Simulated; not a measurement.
# S2Au4, PBE: a self-consistent calculation at fixed positions

Program: an electronic-structure code (development build), plane waves with its own PAW datasets. The cell is strained, with displaced atoms. It was generated, and needn't be a real material.

## Input

Lengths are in Å, energies in eV and positions fractional. Keys for the starting density, mixing and convergence are left out.

```yaml
crystal:
  lattice:
    - [5.192348, -0.037982, -0.015075]
    - [-0.037982, 5.065396, 0.043457]
    - [-0.015075, 0.043457, 5.183544]
  atoms:
    - { symbol: S, position: [0.992024, 0.97112, 0.000454] }
    - { symbol: S, position: [0.522759, 0.508936, 0.484329] }
    - { symbol: Au, position: [0.256745, 0.256727, 0.275743] }
    - { symbol: Au, position: [0.265171, 0.757912, 0.74456] }
    - { symbol: Au, position: [0.729508, 0.736906, 0.233768] }
    - { symbol: Au, position: [0.765832, 0.252662, 0.749305] }
kpoints:
  mp_grid: { grid: [4, 4, 4], shift: [0.0, 0.0, 0.5] }
magnetization:
  spin_polarized: false
scf:
  occupations: { method: fermi_dirac }
  lower_state_search: "off"
hamiltonian:
  pseudopotentials: { kind: paw }
  xc: pbe
basis:
  ecutwfc: 420
```

## Result

- Free energy: -54400.7736 eV per cell, -9066.7956 eV per atom (its zero depends on the PAW datasets)
- Energy extrapolated to zero smearing: -54400.7736 eV per cell
- Valence electrons: 88
- k-points at the start of the run: 32
- Spin: not polarised

Electrons near each atom are the smooth valence density's integral over a sphere (radii in Å: S 1.32, Au 1.40). The spheres may overlap, only waves up to 11 Å⁻¹ are summed, and the values aren't ionic charges.

| Atom | Electrons |
|---|---|
| S 1 | 5.92 |
| S 2 | 6.33 |
| Au 3 | 17.95 |
| Au 4 | 17.95 |
| Au 5 | 18.35 |
| Au 6 | 17.98 |

Long-wave Fourier components of the smooth valence density, as the integral over the cell of the density times exp(-iG·r), in electrons:

| h k l | d, Å | Re | Im |
|---|---|---|---|
| 1 0 0 | 5.192 | -2.62 | 0.71 |
| 0 0 1 | 5.183 | -1.55 | -0.14 |
| 0 1 0 | 5.064 | -1.52 | 0.96 |
| 1 0 -1 | 3.678 | 6.57 | 0.95 |
| 1 0 1 | 3.658 | 6.60 | 6.34 |
| 0 1 1 | 3.653 | 6.64 | 6.03 |
| 1 -1 0 | 3.652 | 6.64 | 1.63 |
| 1 1 0 | 3.599 | 6.52 | -5.04 |
| 0 1 -1 | 3.592 | 6.30 | 1.10 |
| 1 -1 -1 | 3.009 | 0.75 | 46.9 |
| 1 1 1 | 2.967 | 1.84 | 46.1 |
| 1 -1 1 | 2.963 | -1.26 | -46.4 |
| 1 1 -1 | 2.945 | -1.23 | -44.4 |
| 2 0 0 | 2.596 | -36.0 | 1.88 |

This state isn't known to be the ground state.
